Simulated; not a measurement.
# AgLi2Sb, PBEsol with spin-orbit coupling: a self-consistent calculation at fixed positions

Program: an electronic-structure code (development build), plane waves with its own PAW datasets. The cell is a known structure type with other elements put in, then strained and with its atoms displaced. It was generated, and needn't be a real material.

## Input

Lengths are in Å, energies in eV and positions fractional. Keys for the starting density, mixing and convergence are left out.

```yaml
crystal:
  lattice:
    - [-0.001807, 3.29241, 3.285979]
    - [3.300837, -0.008251, 3.292423]
    - [3.286515, 3.284532, 0.006071]
  atoms:
    - { symbol: Ag, position: [0.765567, 0.733331, 0.762754] }
    - { symbol: Li, position: [0.554352, 0.47983, 0.480616] }
    - { symbol: Sb, position: [0.978822, 0.004689, 0.004453] }
    - { symbol: Li, position: [0.227706, 0.218683, 0.285083] }
kpoints:
  mp_grid: { grid: [5, 5, 5], shift: [0.0, 0.5, 0.0] }
magnetization:
  noncollinear: true
  spin_orbit: true
scf:
  occupations: { method: fermi_dirac }
hamiltonian:
  pseudopotentials: { kind: paw_fr }
  xc: pbesol
basis:
  ecutwfc: 420
```

## Result

- Free energy: -14342.8011 eV per cell, -3585.7003 eV per atom (its zero depends on the PAW datasets)
- Energy extrapolated to zero smearing: -14342.8000 eV per cell
- Valence electrons: 40
- k-points at the start of the run: 63
- Spin: spinor wavefunctions, with every site's spin moment under 0.01 μB

Electrons near each atom are the smooth valence density's integral over a sphere (radii in Å: Ag 1.40, Li 1.40, Sb 1.40). The spheres may overlap, only waves up to 11 Å⁻¹ are summed, and the values aren't ionic charges.

| Atom | Electrons |
|---|---|
| Ag 1 | 18.12 |
| Li 2 | 2.63 |
| Sb 3 | 13.23 |
| Li 4 | 2.72 |

Long-wave Fourier components of the smooth valence density, as the integral over the cell of the density times exp(-iG·r), in electrons:

| h k l | d, Å | Re | Im |
|---|---|---|---|
| 0 1 0 | 3.811 | 7.43 | 11.9 |
| 1 0 0 | 3.801 | 10.2 | 14.5 |
| 1 1 1 | 3.799 | 7.19 | -11.5 |
| 0 0 1 | 3.789 | 9.22 | 11.9 |
| 0 1 1 | 3.295 | -3.94 | -0.35 |
| 1 0 1 | 3.293 | -3.75 | 3.13 |
| 1 1 0 | 3.286 | -3.85 | -0.17 |
| 1 -1 0 | 2.335 | 19.7 | -1.74 |
| 1 2 1 | 2.331 | 20.1 | 1.18 |
| 0 1 -1 | 2.326 | 19.8 | 2.49 |
| 2 1 1 | 2.326 | 19.6 | -0.57 |
| 1 1 2 | 2.323 | 19.9 | -1.33 |
| 1 0 -1 | 2.322 | 19.7 | 0.76 |
| 0 2 1 | 1.991 | 5.19 | -7.76 |

This state isn't known to be the ground state.
